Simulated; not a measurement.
# Cs2O4H6, PBE: a self-consistent calculation at fixed positions

Program: an electronic-structure code (development build), plane waves with its own PAW datasets. The cell is strained, with displaced atoms. It was generated, and needn't be a real material.

## Input

Lengths are in Å, energies in eV and positions fractional. Keys for the starting density, mixing and convergence are left out.

```yaml
crystal:
  lattice:
    - [-0.018935, 4.471644, -0.050247]
    - [4.448309, -0.018935, -0.005187]
    - [2.223843, 2.315045, -7.906511]
  atoms:
    - { symbol: Cs, position: [0.865181, 0.136421, 0.749159] }
    - { symbol: Cs, position: [0.132416, 0.871228, 0.25217] }
    - { symbol: O, position: [0.70747, 0.456501, 0.082862] }
    - { symbol: O, position: [0.442489, 0.698556, 0.58638] }
    - { symbol: O, position: [0.305217, 0.549685, 0.916981] }
    - { symbol: O, position: [0.53978, 0.299916, 0.413931] }
    - { symbol: H, position: [0.635938, 0.385384, 0.247137] }
    - { symbol: H, position: [0.375409, 0.638495, 0.750426] }
    - { symbol: H, position: [0.508297, 0.49818, 0.996734] }
    - { symbol: H, position: [0.505796, 0.000443, 0.49674] }
    - { symbol: H, position: [0.023289, 0.499584, 0.003538] }
    - { symbol: H, position: [0.488652, 0.499935, 0.505657] }
kpoints:
  mp_grid: { grid: [4, 4, 3], shift: [0.0, 0.0, 0.0] }
magnetization:
  spin_polarized: false
scf:
  occupations: { method: fermi_dirac }
  lower_state_search: "off"
hamiltonian:
  pseudopotentials: { kind: paw }
  xc: pbe
basis:
  ecutwfc: 420
```

## Result

- Free energy: -13709.4081 eV per cell, -1142.4507 eV per atom (its zero depends on the PAW datasets)
- Energy extrapolated to zero smearing: -13709.4081 eV per cell
- Valence electrons: 48
- k-points at the start of the run: 26
- Spin: not polarised

Electrons near each atom are the smooth valence density's integral over a sphere (radii in Å: Cs 1.40, O 0.95, H 0.66). The spheres may overlap, only waves up to 11 Å⁻¹ are summed, and the values aren't ionic charges.

| Atom | Electrons |
|---|---|
| Cs 1 | 6.69 |
| Cs 2 | 6.69 |
| O 3 | 5.71 |
| O 4 | 5.73 |
| O 5 | 5.74 |
| O 6 | 5.71 |
| H 7 | 0.67 |
| H 8 | 0.66 |
| H 9 | 0.70 |
| H 10 | 0.64 |
| H 11 | 0.67 |
| H 12 | 0.71 |

Long-wave Fourier components of the smooth valence density, as its integral over the cell times exp(-iG·r), in electrons:

| h k l | d, Å | Re | Im |
|---|---|---|---|
| 1 0 1 | 4.327 | 7.40 | 0.39 |
| 0 1 1 | 4.284 | -7.74 | 0.02 |
| 0 1 0 | 4.278 | -9.13 | 0.06 |
| 1 0 0 | 4.276 | -8.99 | -0.42 |
| 0 0 2 | 3.939 | 2.33 | 0.02 |
| 1 0 2 | 3.443 | -5.68 | -0.74 |
| 0 1 2 | 3.398 | -5.81 | 0.34 |
| 0 1 -1 | 3.390 | -5.14 | 0.26 |
| 1 0 -1 | 3.367 | 4.93 | 0.76 |
| 1 -1 0 | 3.167 | -0.47 | 0.06 |
| 1 1 1 | 3.140 | -0.14 | -0.05 |
| 1 -1 1 | 2.953 | -15.9 | -0.31 |
| 1 1 2 | 2.934 | -14.5 | 0.28 |
| 1 -1 -1 | 2.924 | 15.7 | 0.32 |

This state isn't known to be the ground state.
